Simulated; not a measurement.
# Ba2S6Ta2, PBE: a self-consistent calculation at fixed positions

Program: an electronic-structure code (development build), plane waves with its own PAW datasets. The cell matches entry 4343774 of the Crystallography Open Database, at 0.973 times its volume per atom.

## Input

Lengths are in Å, energies in eV and positions fractional. Keys for the starting density, mixing and convergence are left out.

```yaml
crystal:
  lattice:
    - [6.782928, 0.0, 0.0]
    - [-3.391464, 5.874188, 0.0]
    - [0.0, 0.0, 5.691081]
  atoms:
    - { symbol: Ba, position: [0.3333, 0.6667, 0.75] }
    - { symbol: Ba, position: [0.6666, 0.3333, 0.25] }
    - { symbol: S, position: [0.1686, 0.3372, 0.25] }
    - { symbol: S, position: [0.8314, 0.1686, 0.75] }
    - { symbol: S, position: [0.6628, 0.8314, 0.25] }
    - { symbol: S, position: [0.8314, 0.6628, 0.75] }
    - { symbol: S, position: [0.1686, 0.8314, 0.25] }
    - { symbol: S, position: [0.3372, 0.1686, 0.75] }
    - { symbol: Ta, position: [0.0, 0.0, 0.0] }
    - { symbol: Ta, position: [0.0, 0.0, 0.5] }
kpoints:
  mp_grid: { grid: [3, 3, 3], shift: [0.0, 0.0, 0.5] }
magnetization:
  spin_polarized: false
scf:
  occupations: { method: fermi_dirac }
  lower_state_search: "off"
hamiltonian:
  pseudopotentials: { kind: paw }
  xc: pbe
basis:
  ecutwfc: 420
```

## Result

- Free energy: -37190.8990 eV per cell, -3719.0899 eV per atom (its zero depends on the PAW datasets)
- Energy extrapolated to zero smearing: -37190.8373 eV per cell
- Valence electrons: 82
- k-points at the start of the run: 8
- Spin: not polarised

Electrons near each atom are the smooth valence density's integral over a sphere (radii in Å: Ba 1.40, S 1.32, Ta 1.40). The spheres may overlap, only waves up to 11 Å⁻¹ are summed, and the values aren't ionic charges.

| Atom | Electrons |
|---|---|
| Ba 1 | 7.31 |
| Ba 2 | 7.31 |
| S 3 | 5.50 |
| S 4 | 5.50 |
| S 5 | 5.50 |
| S 6 | 5.50 |
| S 7 | 5.50 |
| S 8 | 5.50 |
| Ta 9 | 11.47 |
| Ta 10 | 11.47 |

Long-wave Fourier components of the smooth valence density, as its integral over the cell times exp(-iG·r), in electrons:

| h k l | d, Å | Re | Im |
|---|---|---|---|
| 0 1 0 | 5.874 | 18.5 | 0.00 |
| 1 0 0 | 5.874 | 18.5 | 0.00 |
| 1 -1 0 | 5.874 | 18.5 | 0.00 |
| 0 1 1 | 4.087 | -2.14 | 0.00 |
| 0 1 -1 | 4.087 | 2.14 | 0.00 |
| 1 0 1 | 4.087 | 2.14 | 0.00 |
| 1 0 -1 | 4.087 | -2.14 | 0.00 |
| 1 -1 1 | 4.087 | -2.14 | 0.00 |
| 1 -1 -1 | 4.087 | 2.14 | 0.00 |
| 1 1 0 | 3.392 | 16.7 | 0.00 |
| 1 -2 0 | 3.392 | 16.7 | 0.00 |
| 2 -1 0 | 3.392 | 16.7 | 0.01 |
| 0 2 0 | 2.937 | 1.81 | 0.00 |
| 2 0 0 | 2.937 | 1.82 | 0.00 |

This state isn't known to be the ground state.
